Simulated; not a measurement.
# KScS2, PBE: a self-consistent calculation at fixed positions

Program: an electronic-structure code (development build), plane waves with its own PAW datasets. The cell is strained, with displaced atoms. It was generated, and needn't be a real material.

## Input

Lengths are in Å, energies in eV and positions fractional. Keys for the starting density, mixing and convergence are left out.

```yaml
crystal:
  lattice:
    - [3.853204, -0.000757, -0.000144]
    - [-1.927258, 3.34244, 0.005918]
    - [0.000164, -2.215213, 7.332836]
  atoms:
    - { symbol: K, position: [0.02007, 0.001443, 0.999906] }
    - { symbol: Sc, position: [0.511171, 0.911771, 0.499615] }
    - { symbol: S, position: [0.246269, 0.51428, 0.680875] }
    - { symbol: S, position: [0.734999, 0.51885, 0.292725] }
kpoints:
  mp_grid: { grid: [5, 6, 3], shift: [0.5, 0.5, 0.5] }
magnetization:
  spin_polarized: false
scf:
  occupations: { method: fermi_dirac }
  lower_state_search: "off"
hamiltonian:
  pseudopotentials: { kind: paw }
  xc: pbe
basis:
  ecutwfc: 420
```

## Result

- Free energy: -5484.0442 eV per cell, -1371.0110 eV per atom (its zero depends on the PAW datasets)
- Energy extrapolated to zero smearing: -5484.0442 eV per cell
- Valence electrons: 32
- k-points at the start of the run: 45
- Spin: not polarised

Electrons near each atom are the smooth valence density's integral over a sphere (radii in Å: K 1.40, Sc 1.40, S 1.32). The spheres may overlap, only waves up to 11 Å⁻¹ are summed, and the values aren't ionic charges.

| Atom | Electrons |
|---|---|
| K 1 | 7.87 |
| Sc 2 | 9.73 |
| S 3 | 5.49 |
| S 4 | 5.39 |

Long-wave Fourier components of the smooth valence density, as its integral over the cell times exp(-iG·r), in electrons:

| h k l | d, Å | Re | Im |
|---|---|---|---|
| 0 0 1 | 7.337 | -5.51 | -0.36 |
| 0 0 2 | 3.668 | 7.71 | -0.86 |
| 0 1 -1 | 3.303 | 1.85 | -4.02 |
| 1 -1 0 | 3.302 | 0.31 | 3.40 |
| 1 0 0 | 3.301 | -1.55 | -0.23 |
| 0 1 0 | 3.201 | 5.00 | 4.14 |
| 1 -1 1 | 3.193 | 5.15 | -5.95 |
| 1 0 -1 | 3.192 | 6.36 | -1.01 |
| 1 -1 -1 | 2.857 | 14.2 | -3.74 |
| 1 0 1 | 2.856 | 15.5 | -0.33 |
| 0 1 -2 | 2.852 | 13.5 | 2.03 |
| 0 1 1 | 2.666 | 1.20 | -3.16 |
| 1 -1 2 | 2.658 | 2.27 | 3.69 |
| 1 0 -2 | 2.658 | 1.66 | -0.45 |

This state isn't known to be the ground state.
